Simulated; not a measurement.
# CoGa, PBE: a self-consistent calculation at fixed positions

Program: an electronic-structure code (development build), plane waves with its own PAW datasets. The cell is a crystal's, with a point defect. It was generated, and needn't be a real material.

## Input

Lengths are in Å, energies in eV and positions fractional. Keys for the starting density, mixing and convergence are left out.

```yaml
crystal:
  lattice:
    - [-0.018352, 2.773249, 2.723899]
    - [2.785286, -0.007415, 2.712962]
    - [2.733659, 2.710685, 0.044213]
  atoms:
    - { symbol: Co, position: [0.017421, 0.899891, 0.077271] }
    - { symbol: Ga, position: [0.710201, 0.658367, 0.771445] }
kpoints:
  mp_grid: { grid: [6, 6, 6], shift: [0.0, 0.5, 0.0] }
magnetization:
  spin_polarized: false
scf:
  occupations: { method: fermi_dirac }
  lower_state_search: "off"
hamiltonian:
  pseudopotentials: { kind: paw }
  xc: pbe
basis:
  ecutwfc: 420
```

## Result

- Free energy: -8907.1522 eV per cell, -4453.5761 eV per atom (its zero depends on the PAW datasets)
- Energy extrapolated to zero smearing: -8907.1025 eV per cell
- Valence electrons: 30
- k-points at the start of the run: 108
- Spin: not polarised

Electrons near each atom are the smooth valence density's integral over a sphere (radii in Å: Co 1.39, Ga 1.40). The spheres may overlap, only waves up to 11 Å⁻¹ are summed, and the values aren't ionic charges.

| Atom | Electrons |
|---|---|
| Co 1 | 16.57 |
| Ga 2 | 12.23 |

Long-wave Fourier components of the smooth valence density, as its integral over the cell times exp(-iG·r), in electrons:

| h k l | d, Å | Re | Im |
|---|---|---|---|
| 1 0 0 | 3.194 | 10.6 | 7.62 |
| 0 1 0 | 3.177 | 5.37 | 15.4 |
| 1 1 1 | 3.167 | 18.9 | -6.77 |
| 0 0 1 | 3.099 | 12.5 | 3.12 |
| 0 1 1 | 2.768 | 4.13 | -1.98 |
| 1 0 1 | 2.745 | 1.37 | -7.77 |
| 1 1 0 | 2.696 | 4.54 | -0.35 |
| 1 -1 0 | 1.974 | 13.5 | -8.58 |
| 1 2 1 | 1.943 | 9.48 | 12.3 |
| 2 1 1 | 1.943 | 13.4 | 4.79 |
| 1 1 2 | 1.924 | 14.1 | -0.51 |
| 1 0 -1 | 1.919 | 14.8 | 5.89 |
| 0 1 -1 | 1.904 | 9.11 | 12.6 |
| 0 2 1 | 1.678 | 10.9 | 2.55 |

This state isn't known to be the ground state.
